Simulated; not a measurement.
# Eu8Ga4, a composed functional: a self-consistent calculation at fixed positions

Program: an electronic-structure code (development build), plane waves with its own PAW datasets. The cell is a known structure type with other elements put in, at an estimated volume. It was generated, and needn't be a real material.

## Input

Lengths are in Å, energies in eV and positions fractional. Keys for the starting density, mixing and convergence are left out.

```yaml
crystal:
  lattice:
    - [7.94413, 0.0, 0.0]
    - [0.0, 5.126457, 0.0]
    - [0.0, 0.0, 9.532752]
  atoms:
    - { symbol: Eu, position: [0.0188, 0.25, 0.6826] }
    - { symbol: Eu, position: [0.4812, 0.75, 0.1826] }
    - { symbol: Eu, position: [0.5188, 0.25, 0.8174] }
    - { symbol: Eu, position: [0.9812, 0.75, 0.3174] }
    - { symbol: Ga, position: [0.248, 0.25, 0.409] }
    - { symbol: Ga, position: [0.252, 0.75, 0.909] }
    - { symbol: Ga, position: [0.748, 0.25, 0.091] }
    - { symbol: Ga, position: [0.752, 0.75, 0.591] }
    - { symbol: Eu, position: [0.1558, 0.25, 0.079] }
    - { symbol: Eu, position: [0.3442, 0.75, 0.579] }
    - { symbol: Eu, position: [0.6558, 0.25, 0.421] }
    - { symbol: Eu, position: [0.8442, 0.75, 0.921] }
kpoints:
  mp_grid: { grid: [3, 4, 2], shift: [0.5, 0.5, 0.0] }
magnetization:
  spin_polarized: false
scf:
  occupations: { method: fermi_dirac, width: 0.0176 }
  lower_state_search: "off"
hamiltonian:
  pseudopotentials: { kind: paw }
  xc:
    exchange: { pbe: { weight: 1.0, kappa: 0.503, mu: 0.2625 } }
    correlation: lyp
basis:
  ecutwfc: 420
```

## Result

- Free energy: -85459.6231 eV per cell, -7121.6353 eV per atom (its zero depends on the PAW datasets)
- Energy extrapolated to zero smearing: -85459.5681 eV per cell
- Valence electrons: 188
- k-points at the start of the run: 8
- Spin: not polarised

Electrons near each atom are the smooth valence density's integral over a sphere (radii in Å: Eu 1.40, Ga 1.40). The spheres may overlap, only waves up to 11 Å⁻¹ are summed, and the values aren't ionic charges.

| Atom | Electrons |
|---|---|
| Eu 1 | 14.70 |
| Eu 2 | 14.70 |
| Eu 3 | 14.70 |
| Eu 4 | 14.70 |
| Ga 5 | 11.99 |
| Ga 6 | 11.99 |
| Ga 7 | 11.99 |
| Ga 8 | 11.99 |
| Eu 9 | 14.77 |
| Eu 10 | 14.77 |
| Eu 11 | 14.77 |
| Eu 12 | 14.77 |

Long-wave Fourier components of the smooth valence density, as its integral over the cell times exp(-iG·r), in electrons:

| h k l | d, Å | Re | Im |
|---|---|---|---|
| 1 0 1 | 6.103 | 4.27 | 0.00 |
| 1 0 -1 | 6.103 | 4.27 | 0.00 |
| 0 0 2 | 4.766 | 12.5 | 0.00 |
| 0 1 1 | 4.515 | -1.57 | 0.00 |
| 0 1 -1 | 4.515 | 1.57 | 0.00 |
| 1 0 2 | 4.087 | 0.98 | 0.00 |
| 1 0 -2 | 4.087 | -0.98 | 0.00 |
| 2 0 0 | 3.972 | -14.0 | 0.00 |
| 1 1 1 | 3.925 | 3.13 | 0.00 |
| 1 1 -1 | 3.925 | 3.13 | 0.00 |
| 1 -1 1 | 3.925 | -3.13 | 0.00 |
| 1 -1 -1 | 3.925 | -3.13 | 0.00 |
| 2 0 1 | 3.667 | -10.8 | 0.00 |
| 2 0 -1 | 3.667 | 10.8 | 0.00 |

A later search on this cell and these settings reached a state 8.7 meV per atom lower, so the state above isn't the ground state.
